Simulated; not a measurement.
# NiMnF6, PBEsol: a self-consistent calculation at fixed positions

Program: an electronic-structure code (development build), plane waves with its own PAW datasets. The cell is a known structure type with other elements put in, at an estimated volume. It was generated, and needn't be a real material.

## Input

Lengths are in Å, energies in eV and positions fractional. Keys for the starting density, mixing and convergence are left out.

```yaml
crystal:
  lattice:
    - [2.45124947, 4.24568735, 0.0]
    - [-2.45124947, 4.24568735, 0.0]
    - [0.0, -2.8304589, 4.47488445]
  atoms:
    - { symbol: Ni, position: [0.5, 0.5, 0.5] }
    - { symbol: Mn, position: [0.0, 0.0, 0.0] }
    - { symbol: F, position: [0.22, 0.63, 0.775] }
    - { symbol: F, position: [0.925, 0.22, 0.775] }
    - { symbol: F, position: [0.63, 0.925, 0.775] }
    - { symbol: F, position: [0.78, 0.37, 0.225] }
    - { symbol: F, position: [0.075, 0.78, 0.225] }
    - { symbol: F, position: [0.37, 0.075, 0.225] }
kpoints:
  mp_grid: { grid: [5, 5, 4], shift: [0.5, 0.5, 0.0] }
magnetization:
  spin_polarized: false
scf:
  occupations: { method: fermi_dirac }
  lower_state_search: "off"
hamiltonian:
  pseudopotentials: { kind: paw }
  xc: pbesol
basis:
  ecutwfc: 420
```

## Result

- Free energy: -14473.7695 eV per cell, -1809.2212 eV per atom (its zero depends on the PAW datasets)
- Energy extrapolated to zero smearing: -14473.5922 eV per cell
- Valence electrons: 75
- k-points at the start of the run: 51
- Spin: not polarised

Electrons near each atom are the smooth valence density's integral over a sphere (radii in Å: Ni 1.38, Mn 1.40, F 0.96). The spheres may overlap, only waves up to 11 Å⁻¹ are summed, and the values aren't ionic charges.

| Atom | Electrons |
|---|---|
| Ni 1 | 17.10 |
| Mn 2 | 17.46 |
| F 3 | 6.70 |
| F 4 | 6.70 |
| F 5 | 6.70 |
| F 6 | 6.70 |
| F 7 | 6.70 |
| F 8 | 6.70 |

Long-wave Fourier components of the smooth valence density, as its integral over the cell times exp(-iG·r), in electrons:

| h k l | d, Å | Re | Im |
|---|---|---|---|
| 0 0 1 | 4.475 | 2.65 | 0.00 |
| 1 0 0 | 4.048 | 1.54 | 0.00 |
| 0 1 0 | 4.048 | 1.54 | 0.00 |
| 1 1 -1 | 4.048 | 1.54 | 0.00 |
| 0 1 -1 | 3.588 | 28.5 | 0.00 |
| 1 0 -1 | 3.588 | 28.5 | 0.00 |
| 1 1 0 | 3.588 | 28.5 | 0.00 |
| 0 1 1 | 2.633 | 20.5 | 0.00 |
| 1 0 1 | 2.633 | 20.5 | 0.00 |
| 1 1 -2 | 2.633 | 20.5 | 0.00 |
| 2 1 -1 | 2.451 | 7.66 | 0.00 |
| 1 2 -1 | 2.451 | 7.66 | 0.00 |
| 1 -1 0 | 2.451 | 7.66 | 0.00 |
| 0 1 -2 | 2.269 | -6.04 | 0.00 |

This state isn't known to be the ground state.
